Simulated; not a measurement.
# YbS2Rb, a composed functional: a self-consistent calculation at fixed positions

Program: an electronic-structure code (development build), plane waves with its own PAW datasets. The cell is a known structure type with other elements put in, at an estimated volume. It was generated, and needn't be a real material.

## Input

Lengths are in Å, energies in eV and positions fractional. Keys for the starting density, mixing and convergence are left out.

```yaml
crystal:
  lattice:
    - [2.02681064, 3.51053871, 0.0]
    - [-2.02681064, 3.51053871, 0.0]
    - [-2.02681064, 1.17017586, 7.49615428]
  atoms:
    - { symbol: Yb, position: [0.5, 0.0, 0.5] }
    - { symbol: S, position: [0.2319, 0.5362, 0.6957] }
    - { symbol: S, position: [0.7681, 0.4638, 0.3043] }
    - { symbol: Rb, position: [0.0, 0.0, 0.0] }
kpoints:
  mp_grid: { grid: [5, 5, 3], shift: [0.0, 0.5, 0.5] }
magnetization:
  spin_polarized: false
scf:
  occupations: { method: fermi_dirac }
  lower_state_search: "off"
hamiltonian:
  pseudopotentials: { kind: paw }
  xc: { exchange: { rpw86: 0.85, rpbe: 0.15 }, correlation: vwn5 }
basis:
  ecutwfc: 420
```

## Result

- Free energy: -19150.5001 eV per cell, -4787.6250 eV per atom (its zero depends on the PAW datasets)
- Energy extrapolated to zero smearing: -19150.3951 eV per cell
- Valence electrons: 45
- k-points at the start of the run: 24
- Spin: not polarised

Electrons near each atom are the smooth valence density's integral over a sphere (radii in Å: Yb 1.40, S 1.32, Rb 1.40). The spheres may overlap, only waves up to 11 Å⁻¹ are summed, and the values aren't ionic charges.

| Atom | Electrons |
|---|---|
| Yb 1 | 21.97 |
| S 2 | 5.42 |
| S 3 | 5.42 |
| Rb 4 | 7.50 |

Long-wave Fourier components of the smooth valence density, as the integral over the cell of the density times exp(-iG·r), in electrons:

| h k l | d, Å | Re | Im |
|---|---|---|---|
| 0 0 1 | 7.496 | -18.1 | 0.00 |
| 0 0 2 | 3.748 | 17.8 | 0.00 |
| 1 0 0 | 3.469 | -11.9 | 0.00 |
| 1 1 0 | 3.469 | -11.9 | 0.00 |
| 0 1 1 | 3.469 | -11.9 | 0.00 |
| 1 0 -1 | 3.351 | 15.8 | 0.00 |
| 1 1 1 | 3.351 | 15.8 | 0.00 |
| 0 1 0 | 3.351 | 15.8 | 0.00 |
| 1 1 -1 | 2.978 | 25.4 | 0.00 |
| 0 1 2 | 2.978 | 25.4 | 0.00 |
| 1 0 1 | 2.978 | 25.4 | 0.00 |
| 0 1 -1 | 2.767 | -9.32 | 0.00 |
| 1 0 -2 | 2.767 | -9.32 | 0.00 |
| 1 1 2 | 2.767 | -9.32 | 0.00 |

This state isn't known to be the ground state.
